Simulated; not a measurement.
# Ca6Au6, a composed functional: a self-consistent calculation at fixed positions

Program: an electronic-structure code (development build), plane waves with its own PAW datasets. The cell is a slab in vacuum. It was generated, and needn't be a real material.

## Input

Lengths are in Å, energies in eV and positions fractional. Keys for the starting density, mixing and convergence are left out.

```yaml
crystal:
  lattice:
    - [4.112225, 0.0, 0.0]
    - [2.057805, 3.563184, 0.0]
    - [0.0, 0.0, 35.4802684]
  atoms:
    - { symbol: Ca, position: [0.053556, 0.090171, 0.23956978] }
    - { symbol: Ca, position: [0.409634, 0.424676, 0.33440309] }
    - { symbol: Ca, position: [0.680107, 0.768231, 0.42653108] }
    - { symbol: Ca, position: [0.087597, 0.070096, 0.52444363] }
    - { symbol: Ca, position: [0.445245, 0.374793, 0.61626378] }
    - { symbol: Ca, position: [0.716652, 0.758613, 0.71337244] }
    - { symbol: Au, position: [0.75386, 0.763561, 0.28765063] }
    - { symbol: Au, position: [0.057476, 0.071799, 0.38155958] }
    - { symbol: Au, position: [0.440241, 0.425586, 0.47340483] }
    - { symbol: Au, position: [0.628045, 0.798984, 0.56554537] }
    - { symbol: Au, position: [0.978742, 0.106263, 0.66250596] }
    - { symbol: Au, position: [0.347757, 0.452522, 0.76043022] }
kpoints:
  mp_grid: { grid: [5, 5, 1], shift: [0.0, 0.0, 0.0] }
magnetization:
  spin_polarized: false
scf:
  occupations: { method: fermi_dirac }
  lower_state_search: "off"
hamiltonian:
  pseudopotentials: { kind: paw }
  xc: { exchange: rpw86, correlation: lyp }
efield:
  axis: 3
  dipole_correction: true
basis:
  ecutwfc: 420
```

## Result

- Free energy: -90317.2139 eV per cell, -7526.4345 eV per atom (its zero depends on the PAW datasets)
- Energy extrapolated to zero smearing: -90317.0819 eV per cell
- Valence electrons: 174
- k-points at the start of the run: 13
- Spin: not polarised

Electrons near each atom are the smooth valence density's integral over a sphere (radii in Å: Ca 1.40, Au 1.40). The spheres may overlap, only waves up to 11 Å⁻¹ are summed, and the values aren't ionic charges.

| Atom | Electrons |
|---|---|
| Ca 1 | 8.44 |
| Ca 2 | 8.59 |
| Ca 3 | 8.64 |
| Ca 4 | 8.73 |
| Ca 5 | 8.67 |
| Ca 6 | 8.54 |
| Au 7 | 17.93 |
| Au 8 | 17.95 |
| Au 9 | 17.92 |
| Au 10 | 18.00 |
| Au 11 | 17.95 |
| Au 12 | 17.77 |

Long-wave Fourier components of the smooth valence density, as its integral over the cell times exp(-iG·r), in electrons:

| h k l | d, Å | Re | Im |
|---|---|---|---|
| 0 0 1 | 35.480 | -95.8 | 3.14 |
| 0 0 2 | 17.740 | -18.7 | 3.45 |
| 0 0 3 | 11.827 | 24.8 | -4.20 |
| 0 0 4 | 8.870 | 17.9 | -5.21 |
| 0 0 5 | 7.096 | -8.24 | 4.08 |
| 0 0 6 | 5.913 | -15.9 | 5.75 |
| 0 0 7 | 5.069 | 1.33 | 1.08 |
| 0 0 8 | 4.435 | 10.5 | -14.7 |
| 0 0 9 | 3.942 | 8.06 | 0.23 |
| 0 1 0 | 3.563 | 4.97 | 1.19 |
| 1 1 0 | 3.562 | 9.52 | -0.25 |
| 1 0 0 | 3.561 | -7.45 | 5.28 |
| 0 0 10 | 3.548 | -15.6 | 31.5 |
| 0 1 1 | 3.545 | 0.82 | -12.3 |

This state isn't known to be the ground state.
